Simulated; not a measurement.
# FeNa2, a composed functional: a self-consistent calculation at fixed positions

Program: an electronic-structure code (development build), plane waves with its own PAW datasets. The cell is a known structure type with other elements put in, at an estimated volume. It was generated, and needn't be a real material.

## Input

Lengths are in Å, energies in eV and positions fractional. Keys for the starting density, mixing and convergence are left out.

```yaml
crystal:
  lattice:
    - [0.0, 2.809481, 2.809481]
    - [2.809481, 0.0, 2.809481]
    - [2.809481, 2.809481, 0.0]
  atoms:
    - { symbol: Fe, position: [0.0, 0.0, 0.0], spin: 4.0 }
    - { symbol: Na, position: [0.25, 0.25, 0.25] }
    - { symbol: Na, position: [0.75, 0.75, 0.75] }
kpoints:
  mp_grid: { grid: [3, 3, 3], shift: [0, 0, 0] }
magnetization:
  spin_polarized: true
scf:
  occupations: { method: fermi_dirac }
hamiltonian:
  pseudopotentials: { kind: paw }
  xc: { exchange: pbesol, correlation: pbesol, exx: { coeff: 0.236 } }
basis:
  ecutwfc: 420
```

## Result

The hybrid ran on the mesh above. Its free energy and density were then corrected to a 6×6×6 mesh, by adding the change that a PBEsol run showed between the two meshes.

- Free energy: -7408.0538 eV per cell, -2469.3513 eV per atom (its zero depends on the PAW datasets)
- Valence electrons: 34
- Spin: collinear
- Total spin moment of the cell: about 3.3 μB

Electrons near each atom are the smooth valence density's integral over a sphere (radii in Å: Fe 1.40, Na 1.40). The spheres may overlap, only waves up to 11 Å⁻¹ are summed, and the values aren't ionic charges. The spin moments are the program's own, from other spheres that don't overlap.

| Atom | Electrons | Spin moment, μB |
|---|---|---|
| Fe 1 | 15.47 | 2.72 |
| Na 2 | 8.89 | 0.00 |
| Na 3 | 8.89 | 0.00 |

Long-wave Fourier components of the smooth valence density, as its integral over the cell times exp(-iG·r), in electrons:

| h k l | d, Å | Re | Im |
|---|---|---|---|
| 0 0 1 | 3.244 | 11.9 | 0.00 |
| 0 1 0 | 3.244 | 11.9 | 0.00 |
| 1 0 0 | 3.244 | 11.9 | 0.00 |
| 1 1 1 | 3.244 | 11.9 | 0.00 |
| 0 1 1 | 2.809 | -1.79 | 0.00 |
| 1 0 1 | 2.809 | -1.79 | 0.00 |
| 1 1 0 | 2.809 | -1.79 | 0.00 |
| 0 1 -1 | 1.987 | 19.0 | 0.00 |
| 1 0 -1 | 1.987 | 19.1 | 0.00 |
| 1 1 2 | 1.987 | 19.0 | 0.00 |
| 1 -1 0 | 1.987 | 19.1 | 0.00 |
| 1 2 1 | 1.987 | 19.0 | 0.00 |
| 2 1 1 | 1.987 | 19.1 | 0.00 |
| 0 1 2 | 1.694 | 7.13 | 0.00 |

This state isn't known to be the ground state.
